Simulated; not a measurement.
# Pb6F4, PBE: a self-consistent calculation at fixed positions

Program: an electronic-structure code (development build), plane waves with its own PAW datasets. The cell is a known structure type with other elements put in, at an estimated volume. It was generated, and needn't be a real material.

## Input

Lengths are in Å, energies in eV and positions fractional. Keys for the starting density, mixing and convergence are left out.

```yaml
crystal:
  lattice:
    - [7.577306, 0.0, 0.0]
    - [0.0, 7.577306, 0.0]
    - [0.0, 0.0, 4.422133]
  atoms:
    - { symbol: Pb, position: [0.3714, 0.8714, 0.5] }
    - { symbol: Pb, position: [0.1286, 0.3714, 0.5] }
    - { symbol: Pb, position: [0.6286, 0.1286, 0.5] }
    - { symbol: Pb, position: [0.8714, 0.6286, 0.5] }
    - { symbol: Pb, position: [0.0, 0.0, 0.5] }
    - { symbol: Pb, position: [0.5, 0.5, 0.5] }
    - { symbol: F, position: [0.1734, 0.6734, 0.0] }
    - { symbol: F, position: [0.3266, 0.1734, 0.0] }
    - { symbol: F, position: [0.8266, 0.3266, 0.0] }
    - { symbol: F, position: [0.6734, 0.8266, 0.0] }
kpoints:
  mp_grid: { grid: [3, 3, 4], shift: [0.0, 0.0, 0.5] }
magnetization:
  spin_polarized: false
scf:
  occupations: { method: fermi_dirac }
  lower_state_search: "off"
hamiltonian:
  pseudopotentials: { kind: paw }
  xc: pbe
basis:
  ecutwfc: 420
```

## Result

- Free energy: -74668.2538 eV per cell, -7466.8254 eV per atom (its zero depends on the PAW datasets)
- Energy extrapolated to zero smearing: -74668.2057 eV per cell
- Valence electrons: 112
- k-points at the start of the run: 6
- Spin: not polarised

Electrons near each atom are the smooth valence density's integral over a sphere (radii in Å: Pb 1.40, F 0.96). The spheres may overlap, only waves up to 11 Å⁻¹ are summed, and the values aren't ionic charges.

| Atom | Electrons |
|---|---|
| Pb 1 | 11.95 |
| Pb 2 | 11.95 |
| Pb 3 | 11.95 |
| Pb 4 | 11.95 |
| Pb 5 | 12.03 |
| Pb 6 | 12.03 |
| F 7 | 6.58 |
| F 8 | 6.58 |
| F 9 | 6.58 |
| F 10 | 6.58 |

Long-wave Fourier components of the smooth valence density, as its integral over the cell times exp(-iG·r), in electrons:

| h k l | d, Å | Re | Im |
|---|---|---|---|
| 1 1 0 | 5.358 | -4.57 | 0.00 |
| 1 -1 0 | 5.358 | -4.57 | 0.00 |
| 0 0 1 | 4.422 | -35.3 | 0.00 |
| 0 2 0 | 3.789 | 2.51 | 0.00 |
| 2 0 0 | 3.789 | 2.51 | 0.00 |
| 1 1 1 | 3.410 | -5.89 | 0.00 |
| 1 1 -1 | 3.410 | -5.89 | 0.00 |
| 1 -1 1 | 3.410 | -5.89 | 0.00 |
| 1 -1 -1 | 3.410 | -5.89 | 0.00 |
| 1 2 0 | 3.389 | 6.80 | 0.00 |
| 1 -2 0 | 3.389 | -6.80 | 0.00 |
| 2 1 0 | 3.389 | -6.80 | 0.00 |
| 2 -1 0 | 3.389 | 6.80 | 0.00 |
| 0 2 1 | 2.877 | -25.4 | 0.00 |

This state isn't known to be the ground state.
